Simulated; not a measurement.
# YGe2Rh2, PBE with spin-orbit coupling: a self-consistent calculation at fixed positions

Program: an electronic-structure code (development build), plane waves with its own PAW datasets. The cell is strained, with displaced atoms. It was generated, and needn't be a real material.

## Input

Lengths are in Å, energies in eV and positions fractional. Keys for the starting density, mixing and convergence are left out.

```yaml
crystal:
  lattice:
    - [0.118716, 4.119638, -0.082027]
    - [4.020607, 0.118716, -0.041314]
    - [2.121051, 2.221206, -5.420304]
  atoms:
    - { symbol: "Y", position: [0.989323, 0.982404, 0.991598] }
    - { symbol: Ge, position: [0.38678, 0.412461, 0.227813] }
    - { symbol: Ge, position: [0.612537, 0.626851, 0.730014] }
    - { symbol: Rh, position: [0.746919, 0.242328, 0.507236] }
    - { symbol: Rh, position: [0.270581, 0.734301, 0.507083] }
kpoints:
  mp_grid: { grid: [5, 5, 4], shift: [0.5, 0.0, 0.0] }
magnetization:
  noncollinear: true
  spin_orbit: true
scf:
  occupations: { method: methfessel_paxton, width: 0.1892 }
hamiltonian:
  pseudopotentials: { kind: paw_fr }
  xc: pbe
basis:
  ecutwfc: 420
```

## Result

- Free energy: -25252.7354 eV per cell, -5050.5471 eV per atom (its zero depends on the PAW datasets)
- Energy extrapolated to zero smearing: -25252.7350 eV per cell
- Valence electrons: 73
- k-points at the start of the run: 51
- Spin: spinor wavefunctions, with every site's spin moment under 0.01 μB

Electrons near each atom are the smooth valence density's integral over a sphere (radii in Å: Y 1.40, Ge 1.40, Rh 1.40). The spheres may overlap, only waves up to 11 Å⁻¹ are summed, and the values aren't ionic charges.

| Atom | Electrons |
|---|---|
| Y 1 | 8.80 |
| Ge 2 | 13.23 |
| Ge 3 | 13.62 |
| Rh 4 | 16.51 |
| Rh 5 | 16.54 |

Long-wave Fourier components of the smooth valence density, as its integral over the cell times exp(-iG·r), in electrons:

| h k l | d, Å | Re | Im |
|---|---|---|---|
| 0 0 1 | 5.355 | -20.7 | 1.78 |
| 1 0 1 | 3.889 | -5.71 | -1.30 |
| 1 0 0 | 3.791 | -11.8 | 0.51 |
| 0 1 1 | 3.782 | -6.52 | 0.99 |
| 0 1 0 | 3.737 | -10.9 | 2.76 |
| 1 1 1 | 2.959 | 2.63 | 1.96 |
| 1 -1 0 | 2.793 | 3.24 | 4.71 |
| 1 0 2 | 2.748 | 16.4 | 4.66 |
| 0 1 2 | 2.692 | 17.8 | 2.98 |
| 0 0 2 | 2.677 | 6.13 | -6.05 |
| 1 0 -1 | 2.646 | 17.3 | -1.45 |
| 0 1 -1 | 2.644 | 15.6 | -2.49 |
| 1 1 2 | 2.636 | 20.1 | -0.58 |
| 1 1 0 | 2.547 | 25.7 | 0.67 |

This state isn't known to be the ground state.
